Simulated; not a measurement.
# GeAg2S4Ba, a composed functional: a self-consistent calculation at fixed positions

Program: an electronic-structure code (development build), plane waves with its own PAW datasets. The cell is a known structure type with other elements put in, at an estimated volume, with no exact symmetry. It was generated, and needn't be a real material.

## Input

Lengths are in Å, energies in eV and positions fractional. Keys for the starting density, mixing and convergence are left out.

```yaml
crystal:
  lattice:
    - [-3.49085169, 3.26752722, 3.8242427]
    - [3.39016964, -3.37142831, 3.82698466]
    - [3.43370219, 3.31427881, -3.91273409]
  atoms:
    - { symbol: Ge, position: [0.474807, 0.51686, 0.000865] }
    - { symbol: Ag, position: [0.73491, 0.256753, 0.536849] }
    - { symbol: Ag, position: [0.257685, 0.719689, 0.490372] }
    - { symbol: S, position: [0.520086, 0.519779, 0.343071] }
    - { symbol: S, position: [0.508789, 0.883245, 0.036856] }
    - { symbol: S, position: [0.170701, 0.175244, 0.661631] }
    - { symbol: S, position: [0.852746, 0.456996, 0.003818] }
    - { symbol: Ba, position: [0.022264, 0.013876, 0.029751] }
kpoints:
  mp_grid: { grid: [4, 4, 4], shift: [0.5, 0.5, 0.0] }
magnetization:
  spin_polarized: false
scf:
  occupations: { method: fermi_dirac }
  lower_state_search: "off"
hamiltonian:
  pseudopotentials: { kind: paw }
  xc: { exchange: { rpbe: 0.17, slater: 0.83 }, correlation: vwn5 }
basis:
  ecutwfc: 420
```

## Result

- Free energy: -28560.5737 eV per cell, -3570.0717 eV per atom (its zero depends on the PAW datasets)
- Energy extrapolated to zero smearing: -28560.5736 eV per cell
- Valence electrons: 86
- k-points at the start of the run: 32
- Spin: not polarised

Electrons near each atom are the smooth valence density's integral over a sphere (radii in Å: Ge 1.40, Ag 1.40, S 1.32, Ba 1.40). The spheres may overlap, only waves up to 11 Å⁻¹ are summed, and the values aren't ionic charges.

| Atom | Electrons |
|---|---|
| Ge 1 | 14.05 |
| Ag 2 | 18.16 |
| Ag 3 | 18.06 |
| S 4 | 5.67 |
| S 5 | 5.50 |
| S 6 | 5.65 |
| S 7 | 5.45 |
| Ba 8 | 7.38 |

Long-wave Fourier components of the smooth valence density, as the integral over the cell of the density times exp(-iG·r), in electrons:

| h k l | d, Å | Re | Im |
|---|---|---|---|
| 1 0 -1 | 5.158 | -2.59 | -1.79 |
| 0 1 -1 | 5.056 | -10.6 | 0.38 |
| 0 1 0 | 5.026 | -12.6 | -1.28 |
| 1 0 0 | 4.921 | -11.7 | -2.36 |
| 1 -1 0 | 4.778 | -11.6 | 4.86 |
| 0 0 1 | 4.694 | -9.72 | 0.46 |
| 1 1 -1 | 3.824 | -19.0 | -4.31 |
| 1 -1 -1 | 3.411 | 31.4 | 3.77 |
| 1 -1 1 | 3.290 | 32.8 | -1.26 |
| 1 1 -2 | 3.021 | 35.8 | 0.14 |
| 0 2 -1 | 2.988 | 37.1 | 12.9 |
| 2 0 -1 | 2.983 | 36.1 | 13.6 |
| 1 1 0 | 2.912 | 35.2 | -4.43 |
| 2 -1 -1 | 2.843 | -14.3 | -10.4 |

This state isn't known to be the ground state.
